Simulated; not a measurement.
# CoCl2, PBE0: a self-consistent calculation at fixed positions

Program: an electronic-structure code (development build), plane waves with its own PAW datasets. The cell is a known structure type with other elements put in, at an estimated volume. It was generated, and needn't be a real material.

## Input

Lengths are in Å, energies in eV and positions fractional. Keys for the starting density, mixing and convergence are left out.

```yaml
crystal:
  lattice:
    - [0.01417326, -1.84821286, 2.9983514]
    - [1.01097786, -1.54726067, -2.9983514]
    - [5.12477464, 1.54726067, 2.9983514]
  atoms:
    - { symbol: Co, position: [0.0, 0.0, 0.0], spin: 3.0 }
    - { symbol: Cl, position: [0.75, 0.25, 0.75], spin: 0.0 }
    - { symbol: Cl, position: [0.25, 0.75, 0.25], spin: 0.0 }
kpoints:
  mp_grid: { grid: [6, 6, 3], shift: [0, 0, 0] }
magnetization:
  spin_polarized: true
scf:
  occupations: { method: fermi_dirac, width: 0.0431 }
hamiltonian:
  pseudopotentials: { kind: paw }
  xc: pbe0
basis:
  ecutwfc: 420
```

## Result

- Free energy: -7288.6017 eV per cell, -2429.5339 eV per atom (its zero depends on the PAW datasets)
- Energy extrapolated to zero smearing: -7288.6017 eV per cell
- Valence electrons: 31
- k-points at the start of the run: 34
- Spin: collinear
- Total spin moment of the cell: about 3.0 μB

Electrons near each atom are the smooth valence density's integral over a sphere (radii in Å: Co 1.39, Cl 1.28). The spheres may overlap, only waves up to 11 Å⁻¹ are summed, and the values aren't ionic charges. The spin moments are the program's own, from other spheres that don't overlap.

| Atom | Electrons | Spin moment, μB |
|---|---|---|
| Co 1 | 15.96 | 2.71 |
| Cl 2 | 6.26 | 0.10 |
| Cl 3 | 6.26 | 0.10 |

Long-wave Fourier components of the smooth valence density, as the integral over the cell of the density times exp(-iG·r), in electrons:

| h k l | d, Å | Re | Im |
|---|---|---|---|
| 0 0 1 | 5.787 | 15.3 | 0.00 |
| 1 0 0 | 3.017 | 12.4 | 0.00 |
| 0 1 0 | 3.017 | 12.4 | 0.00 |
| 1 -1 1 | 2.998 | 12.3 | 0.00 |
| 0 0 2 | 2.894 | 5.58 | 0.00 |
| 1 0 1 | 2.890 | 5.52 | 0.00 |
| 0 1 -1 | 2.890 | 5.52 | 0.00 |
| 1 -1 0 | 2.870 | 5.55 | 0.00 |
| 0 1 1 | 2.502 | 16.4 | 0.00 |
| 1 0 -1 | 2.502 | 16.4 | 0.00 |
| 1 -1 2 | 2.494 | 16.3 | 0.00 |
| 0 1 -2 | 2.299 | 10.6 | 0.00 |
| 1 0 2 | 2.299 | 10.6 | 0.00 |
| 1 -1 -1 | 2.287 | 10.5 | 0.00 |

This state isn't known to be the ground state.
